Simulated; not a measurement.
# TmCr, PBE: a self-consistent calculation at fixed positions

Program: an electronic-structure code (development build), plane waves with its own PAW datasets. The cell is a known structure type with other elements put in, at an estimated volume. It was generated, and needn't be a real material.

## Input

Lengths are in Å, energies in eV and positions fractional. Keys for the starting density, mixing and convergence are left out.

```yaml
crystal:
  lattice:
    - [3.416336, 0.0, 0.0]
    - [0.0, 3.416336, 0.0]
    - [0.0, 0.0, 3.416336]
  atoms:
    - { symbol: Tm, position: [0.0, 0.0, 0.0], spin: 2, spin_axis: [0.44721, 0.0, 0.89443] }
    - { symbol: Cr, position: [0.5, 0.5, 0.5], spin: 3, spin_axis: [0.44721, 0.0, -0.89443] }
kpoints:
  mp_grid: { grid: [5, 5, 5], shift: [0.0, 0.0, 0.0] }
magnetization:
  noncollinear: true
  spin_orbit: false
scf:
  occupations: { method: gaussian, width: 0.0103 }
hamiltonian:
  pseudopotentials: { kind: paw }
  xc: pbe
basis:
  ecutwfc: 420
```

## Result

- Free energy: -16288.2466 eV per cell, -8144.1233 eV per atom (its zero depends on the PAW datasets)
- Energy extrapolated to zero smearing: -16288.2465 eV per cell
- Valence electrons: 37
- k-points at the start of the run: 125 (the crystal's symmetry wasn't imposed)
- Spin: spinor wavefunctions
- Total spin moment of the cell: about (1.6, 0.0, -4.7) μB

Electrons near each atom are the smooth valence density's integral over a sphere (radii in Å: Tm 1.40, Cr 1.40). The spheres may overlap, only waves up to 11 Å⁻¹ are summed, and the values aren't ionic charges. The spin moments are the program's own, under a smooth weight round each atom that overlaps its neighbours', so an atom can show some of a neighbour's spin and they needn't add up to the total.

| Atom | Electrons | Spin moment (x, y, z), μB |
|---|---|---|
| Tm 1 | 21.01 | 0.50, 0.00, -1.49 |
| Cr 2 | 13.09 | 0.90, 0.00, -2.68 |

Long-wave Fourier components of the smooth valence density, as its integral over the cell times exp(-iG·r), in electrons:

| h k l | d, Å | Re | Im |
|---|---|---|---|
| 0 0 1 | 3.416 | 6.70 | 0.00 |
| 0 1 0 | 3.416 | 6.69 | 0.00 |
| 1 0 0 | 3.416 | 6.69 | 0.00 |
| 0 1 1 | 2.416 | 21.5 | 0.00 |
| 0 1 -1 | 2.416 | 21.5 | 0.00 |
| 1 0 1 | 2.416 | 21.5 | 0.00 |
| 1 0 -1 | 2.416 | 21.5 | 0.00 |
| 1 1 0 | 2.416 | 21.5 | 0.00 |
| 1 -1 0 | 2.416 | 21.5 | 0.00 |
| 1 1 1 | 1.972 | 4.93 | 0.00 |
| 1 1 -1 | 1.972 | 4.93 | 0.00 |
| 1 -1 1 | 1.972 | 4.93 | 0.00 |
| 1 -1 -1 | 1.972 | 4.93 | 0.00 |
| 0 0 2 | 1.708 | 15.3 | 0.00 |

A later search on this cell and these settings reached a state 2.8 meV per atom lower, so the state above isn't the ground state. An open f shell has many self-consistent states, and a run often ends in a higher one.
